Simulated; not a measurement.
# As2Na6, r2SCAN: a self-consistent calculation at fixed positions

Program: an electronic-structure code (development build), plane waves with its own PAW datasets. The cell matches entry 1008537 of the Crystallography Open Database, at 0.998 times its volume per atom.

## Input

Lengths are in Å, energies in eV and positions fractional. Keys for the starting density, mixing and convergence are left out.

```yaml
crystal:
  lattice:
    - [4.87007826, 0.0, 0.0]
    - [-2.43503913, 4.21761367, 0.0]
    - [0.0, 0.0, 8.50814861]
  atoms:
    - { symbol: As, position: [0.3333, 0.6667, 0.25] }
    - { symbol: As, position: [0.6666, 0.3333, 0.75] }
    - { symbol: Na, position: [0.0, 0.0, 0.25] }
    - { symbol: Na, position: [0.0, 0.0, 0.75] }
    - { symbol: Na, position: [0.3333, 0.6667, 0.5833] }
    - { symbol: Na, position: [0.6666, 0.3333, 0.0833] }
    - { symbol: Na, position: [0.3333, 0.6667, 0.9167] }
    - { symbol: Na, position: [0.6667, 0.3334, 0.4167] }
kpoints:
  mp_grid: { grid: [4, 4, 2], shift: [0.0, 0.0, 0.0] }
magnetization:
  spin_polarized: false
scf:
  occupations: { method: gaussian, width: 0.0108 }
  lower_state_search: "off"
hamiltonian:
  pseudopotentials: { kind: paw }
  xc: r2scan
basis:
  ecutwfc: 500
```

## Result

- Free energy: -18664.9735 eV per cell, -2333.1217 eV per atom (its zero depends on the PAW datasets)
- Energy extrapolated to zero smearing: -18664.9735 eV per cell
- Valence electrons: 84
- k-points at the start of the run: 20
- Spin: not polarised

Electrons near each atom are the smooth valence density's integral over a sphere (radii in Å: As 1.40, Na 1.40). The spheres may overlap, only waves up to 11 Å⁻¹ are summed, and the values aren't ionic charges.

| Atom | Electrons |
|---|---|
| As 1 | 14.12 |
| As 2 | 14.12 |
| Na 3 | 8.38 |
| Na 4 | 8.38 |
| Na 5 | 8.34 |
| Na 6 | 8.34 |
| Na 7 | 8.34 |
| Na 8 | 8.34 |

Long-wave Fourier components of the smooth valence density, as its integral over the cell times exp(-iG·r), in electrons:

| h k l | d, Å | Re | Im |
|---|---|---|---|
| 0 0 2 | 4.254 | -24.8 | 0.00 |
| 0 1 0 | 4.218 | -12.4 | 0.00 |
| 1 0 0 | 4.218 | -12.4 | -0.01 |
| 1 -1 0 | 4.218 | -12.4 | -0.01 |
| 0 1 1 | 3.779 | 7.73 | 0.00 |
| 0 1 -1 | 3.779 | -7.73 | 0.00 |
| 1 0 1 | 3.779 | -7.73 | -0.01 |
| 1 0 -1 | 3.779 | 7.72 | 0.00 |
| 1 -1 1 | 3.779 | 7.73 | 0.00 |
| 1 -1 -1 | 3.779 | -7.73 | 0.00 |
| 0 1 2 | 2.995 | -9.97 | 0.00 |
| 0 1 -2 | 2.995 | -9.97 | 0.00 |
| 1 0 2 | 2.995 | -9.97 | 0.01 |
| 1 0 -2 | 2.995 | -9.97 | 0.00 |

This state isn't known to be the ground state.
